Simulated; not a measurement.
# W, r2SCAN: a self-consistent calculation at fixed positions

Program: an electronic-structure code (development build), plane waves with its own PAW datasets. The cell is a known structure type with other elements put in, then strained and with its atoms displaced. It was generated, and needn't be a real material.

## Input

Lengths are in Å, energies in eV and positions fractional. Keys for the starting density, mixing and convergence are left out.

```yaml
crystal:
  lattice:
    - [-1.60659, 1.608398, 1.535679]
    - [1.584035, -1.647945, 1.552672]
    - [1.555839, 1.597195, -1.575226]
  atoms:
    - { symbol: W, position: [0.034704, 0.972319, 0.931224] }
kpoints:
  mp_grid: { grid: [8, 8, 8], shift: [0.0, 0.5, 0.0] }
magnetization:
  spin_polarized: false
scf:
  occupations: { method: fermi_dirac }
  lower_state_search: "off"
hamiltonian:
  pseudopotentials: { kind: paw }
  xc: r2scan
basis:
  ecutwfc: 500
```

## Result

- Free energy: -10397.2752 eV per cell, -10397.2752 eV per atom (its zero depends on the PAW datasets)
- Energy extrapolated to zero smearing: -10397.2689 eV per cell
- Valence electrons: 14
- k-points at the start of the run: 256
- Spin: not polarised

Electrons near each atom are the smooth valence density's integral over a sphere (radii in Å: W 1.40). The spheres may overlap, only waves up to 11 Å⁻¹ are summed, and the values aren't ionic charges.

| Atom | Electrons |
|---|---|
| W 1 | 12.75 |

Long-wave Fourier components of the smooth valence density, as its integral over the cell times exp(-iG·r), in electrons:

| h k l | d, Å | Re | Im |
|---|---|---|---|
| 1 -1 0 | 2.279 | 4.58 | -1.89 |
| 0 1 -1 | 2.252 | 4.69 | -1.24 |
| 1 0 -1 | 2.218 | 3.75 | -2.85 |
| 0 0 1 | 2.207 | 4.23 | 1.95 |
| 1 0 0 | 2.195 | 4.51 | -1.00 |
| 0 1 0 | 2.184 | 4.52 | 0.79 |
| 1 -1 1 | 1.602 | 2.21 | 0.09 |
| 1 -1 -1 | 1.569 | 1.41 | -1.52 |
| 1 1 -1 | 1.544 | 1.75 | -0.90 |
| 1 -2 1 | 1.317 | 1.12 | -0.15 |
| 2 -1 0 | 1.301 | 0.86 | -0.60 |
| 2 -1 -1 | 1.297 | 0.53 | -0.90 |
| 0 1 -2 | 1.296 | 0.80 | -0.66 |
| 1 -2 0 | 1.295 | 0.86 | -0.54 |

This state isn't known to be the ground state.
